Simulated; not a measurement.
# Gd2Tl6, PBE +U: a self-consistent calculation at fixed positions

Program: an electronic-structure code (development build), plane waves with its own PAW datasets. The cell matches entry 1523857 of the Crystallography Open Database, at 1.014 times its volume per atom.

## Input

Lengths are in Å, energies in eV and positions fractional. Keys for the starting density, mixing and convergence are left out.

```yaml
crystal:
  lattice:
    - [4.71097797, 4.71097797, 0.0]
    - [4.71097797, -4.71097797, 0.0]
    - [0.0, 0.0, 4.71097797]
  atoms:
    - { symbol: Gd, position: [0.0, 0.0, 0.0] }
    - { symbol: Gd, position: [0.5, 0.5, 0.0] }
    - { symbol: Tl, position: [0.25, 0.75, 0.5] }
    - { symbol: Tl, position: [0.75, 0.25, 0.5] }
    - { symbol: Tl, position: [0.25, 0.25, 0.5] }
    - { symbol: Tl, position: [0.75, 0.75, 0.5] }
    - { symbol: Tl, position: [0.0, 0.5, 0.0] }
    - { symbol: Tl, position: [0.5, 0.0, 0.0] }
kpoints:
  mp_grid: { grid: [3, 3, 4], shift: [0.0, 0.0, 0.0] }
magnetization:
  spin_polarized: true
scf:
  occupations: { method: fermi_dirac }
hamiltonian:
  pseudopotentials: { kind: paw }
  xc: pbe
  hubbard:
    projectors: all-electron-ortho-atomic
    sites: [{ species: Gd, l: f, u_eff: 5.2 }]
basis:
  ecutwfc: 420
```

## Result

- Free energy: -87331.0285 eV per cell, -10916.3786 eV per atom (its zero depends on the PAW datasets)
- Energy extrapolated to zero smearing: -87330.9665 eV per cell
- Valence electrons: 114
- k-points at the start of the run: 19 (the crystal's symmetry wasn't imposed)
- Spin: collinear
- Total spin moment of the cell: about 0.0 μB

Electrons near each atom are the smooth valence density's integral over a sphere (radii in Å: Gd 1.40, Tl 1.40). The spheres may overlap, only waves up to 11 Å⁻¹ are summed, and the values aren't ionic charges. The spin moments are the program's own, from other spheres that don't overlap.

| Atom | Electrons | Spin moment, μB |
|---|---|---|
| Gd 1 | 15.67 | -7.23 |
| Gd 2 | 15.67 | 7.23 |
| Tl 3 | 11.35 | 0.00 |
| Tl 4 | 11.35 | 0.00 |
| Tl 5 | 11.35 | 0.00 |
| Tl 6 | 11.35 | 0.00 |
| Tl 7 | 11.36 | 0.00 |
| Tl 8 | 11.36 | 0.00 |

Long-wave Fourier components of the smooth valence density, as its integral over the cell times exp(-iG·r), in electrons:

| h k l | d, Å | Re | Im |
|---|---|---|---|
| 0 0 1 | 4.711 | 8.12 | 0.00 |
| 1 1 0 | 4.711 | 8.11 | 0.00 |
| 1 -1 0 | 4.711 | 8.11 | 0.00 |
| 0 2 0 | 3.331 | 7.02 | 0.00 |
| 1 1 1 | 3.331 | 7.02 | 0.00 |
| 1 1 -1 | 3.331 | 7.02 | 0.00 |
| 1 -1 1 | 3.331 | 7.02 | 0.00 |
| 1 -1 -1 | 3.331 | 7.02 | 0.00 |
| 2 0 0 | 3.331 | 7.02 | 0.00 |
| 0 2 1 | 2.720 | 55.7 | 0.00 |
| 0 2 -1 | 2.720 | 55.7 | 0.00 |
| 2 0 1 | 2.720 | 55.7 | 0.00 |
| 2 0 -1 | 2.720 | 55.7 | 0.00 |
| 0 0 2 | 2.356 | 46.3 | 0.00 |

This state isn't known to be the ground state.
